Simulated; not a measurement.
# Pd8Sr8, a composed functional: a self-consistent calculation at fixed positions

Program: an electronic-structure code (development build), plane waves with its own PAW datasets. The cell is a slab in vacuum. It was generated, and needn't be a real material.

## Input

Lengths are in Å, energies in eV and positions fractional. Keys for the starting density, mixing and convergence are left out.

```yaml
crystal:
  lattice:
    - [6.067947, 0.0, 0.0]
    - [-1.217023, 12.330889, 0.0]
    - [0.0, 0.0, 17.762118]
  atoms:
    - { symbol: Pd, position: [0.906657, 0.704766, 0.025156] }
    - { symbol: Pd, position: [0.177513, 0.152894, 0.094059] }
    - { symbol: Pd, position: [0.485907, 0.605846, 0.168228] }
    - { symbol: Pd, position: [0.819718, 0.059539, 0.224451] }
    - { symbol: Pd, position: [0.198047, 0.517691, 0.051996] }
    - { symbol: Pd, position: [0.038602, 0.872229, 0.242448] }
    - { symbol: Pd, position: [0.74136, 0.422393, 0.174904] }
    - { symbol: Pd, position: [0.473339, 0.958668, 0.124065] }
    - { symbol: Sr, position: [0.956438, 0.928495, 0.09393] }
    - { symbol: Sr, position: [0.244645, 0.366736, 0.171674] }
    - { symbol: Sr, position: [0.528352, 0.820237, 0.245663] }
    - { symbol: Sr, position: [0.666078, 0.483531, 0.028661] }
    - { symbol: Sr, position: [0.346393, 0.095234, 0.247997] }
    - { symbol: Sr, position: [0.979809, 0.649002, 0.168157] }
    - { symbol: Sr, position: [0.679047, 0.206076, 0.102462] }
    - { symbol: Sr, position: [0.438736, 0.741535, 0.046765] }
kpoints:
  mp_grid: { grid: [3, 2, 1], shift: [0.5, 0.5, 0.0] }
magnetization:
  spin_polarized: false
scf:
  occupations: { method: fermi_dirac, width: 0.0178 }
  lower_state_search: "off"
hamiltonian:
  pseudopotentials: { kind: paw }
  xc: { exchange: rpbe, correlation: lda }
basis:
  ecutwfc: 420
```

## Result

- Free energy: -85018.1266 eV per cell, -5313.6329 eV per atom (its zero depends on the PAW datasets)
- Energy extrapolated to zero smearing: -85018.1265 eV per cell
- Valence electrons: 224
- k-points at the start of the run: 3
- Spin: not polarised

Electrons near each atom are the smooth valence density's integral over a sphere (radii in Å: Pd 1.40, Sr 1.40). The spheres may overlap, only waves up to 11 Å⁻¹ are summed, and the values aren't ionic charges.

| Atom | Electrons |
|---|---|
| Pd 1 | 17.36 |
| Pd 2 | 17.29 |
| Pd 3 | 17.37 |
| Pd 4 | 17.27 |
| Pd 5 | 17.31 |
| Pd 6 | 17.32 |
| Pd 7 | 17.34 |
| Pd 8 | 17.35 |
| Sr 9 | 8.18 |
| Sr 10 | 8.12 |
| Sr 11 | 8.13 |
| Sr 12 | 8.16 |
| Sr 13 | 8.11 |
| Sr 14 | 8.21 |
| Sr 15 | 8.12 |
| Sr 16 | 8.17 |

Long-wave Fourier components of the smooth valence density, as its integral over the cell times exp(-iG·r), in electrons:

| h k l | d, Å | Re | Im |
|---|---|---|---|
| 0 0 1 | 17.762 | 127 | -150 |
| 0 1 0 | 12.331 | 4.96 | 25.1 |
| 0 1 1 | 10.129 | -7.66 | -3.63 |
| 0 1 -1 | 10.129 | -27.1 | 34.5 |
| 0 0 2 | 8.881 | -21.4 | -125 |
| 0 1 2 | 7.207 | -34.0 | 13.4 |
| 0 1 -2 | 7.207 | -34.5 | 0.76 |
| 0 2 0 | 6.165 | 27.8 | -14.9 |
| 1 0 0 | 6.039 | 4.57 | 3.05 |
| 0 0 3 | 5.921 | -42.5 | -23.6 |
| 0 2 1 | 5.824 | 10.1 | -44.0 |
| 0 2 -1 | 5.824 | 13.4 | 6.32 |
| 1 0 1 | 5.717 | 7.98 | -1.76 |
| 1 0 -1 | 5.717 | -2.50 | -4.74 |

This state isn't known to be the ground state.
